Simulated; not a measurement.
# Fe2Cl2O2, PBE +U: a self-consistent calculation at fixed positions

Program: an electronic-structure code (development build), plane waves with its own PAW datasets. The cell is a crystal's, with a point defect. It was generated, and needn't be a real material.

## Input

Lengths are in Å, energies in eV and positions fractional. Keys for the starting density, mixing and convergence are left out.

```yaml
crystal:
  lattice:
    - [3.775479, -0.014495, -0.000854]
    - [-0.030729, 7.981501, -0.007443]
    - [-0.000752, -0.003089, 3.336588]
  atoms:
    - { symbol: Fe, position: [0.977215, 0.090933, 0.493592], spin: 4.0 }
    - { symbol: Cl, position: [0.488618, 0.901578, 0.996247] }
    - { symbol: O, position: [0.992137, 0.918534, 0.005422] }
    - { symbol: O, position: [0.534019, 0.065521, 0.477288] }
    - { symbol: Cl, position: [0.013029, 0.309092, 0.022817] }
    - { symbol: Fe, position: [0.503394, 0.693896, 0.504514], spin: 4.0 }
  symmetry: { detect: false, time_reversal: true }
kpoints:
  mp_grid: { grid: [5, 3, 5], shift: [0.0, 0.0, 0.0] }
magnetization:
  spin_polarized: true
scf:
  occupations: { method: fermi_dirac }
  lower_state_search: "off"
hamiltonian:
  pseudopotentials: { kind: paw }
  xc: pbe
  hubbard:
    projectors: all-electron-ortho-atomic
    sites: [{ species: Fe, l: d, u_eff: 3.82 }]
basis:
  ecutwfc: 420
```

## Result

- Free energy: -12244.2490 eV per cell, -2040.7082 eV per atom (its zero depends on the PAW datasets)
- Energy extrapolated to zero smearing: -12244.2105 eV per cell
- Valence electrons: 58
- k-points at the start of the run: 38
- Spin: collinear
- Total spin moment of the cell: about 1.4 μB

Electrons near each atom are the smooth valence density's integral over a sphere (radii in Å: Fe 1.40, Cl 1.28, O 0.95). The spheres may overlap, only waves up to 11 Å⁻¹ are summed, and the values aren't ionic charges. The spin moments are the program's own, from other spheres that don't overlap.

| Atom | Electrons | Spin moment, μB |
|---|---|---|
| Fe 1 | 16.11 | 3.29 |
| Cl 2 | 6.63 | 0.00 |
| O 3 | 5.66 | 0.09 |
| O 4 | 5.77 | 0.33 |
| Cl 5 | 6.25 | 0.12 |
| Fe 6 | 15.08 | -2.88 |

Long-wave Fourier components of the smooth valence density, as the integral over the cell of the density times exp(-iG·r), in electrons:

| h k l | d, Å | Re | Im |
|---|---|---|---|
| 0 1 0 | 7.981 | 20.5 | 4.16 |
| 0 2 0 | 3.991 | -0.74 | -11.7 |
| 1 0 0 | 3.775 | -0.20 | 2.71 |
| 1 -1 0 | 3.423 | 8.35 | 22.2 |
| 1 1 0 | 3.403 | 10.0 | -17.3 |
| 0 0 1 | 3.337 | -15.9 | -1.46 |
| 0 1 -1 | 3.080 | -3.08 | -1.06 |
| 0 1 1 | 3.076 | -5.66 | -2.97 |
| 1 -2 0 | 2.753 | 6.60 | -1.83 |
| 1 2 0 | 2.732 | 11.4 | 4.45 |
| 0 3 0 | 2.660 | 11.0 | -11.7 |
| 0 2 -1 | 2.562 | 2.15 | 26.9 |
| 0 2 1 | 2.557 | 1.56 | 25.8 |
| 1 0 -1 | 2.501 | 7.80 | -1.96 |

This state isn't known to be the ground state.
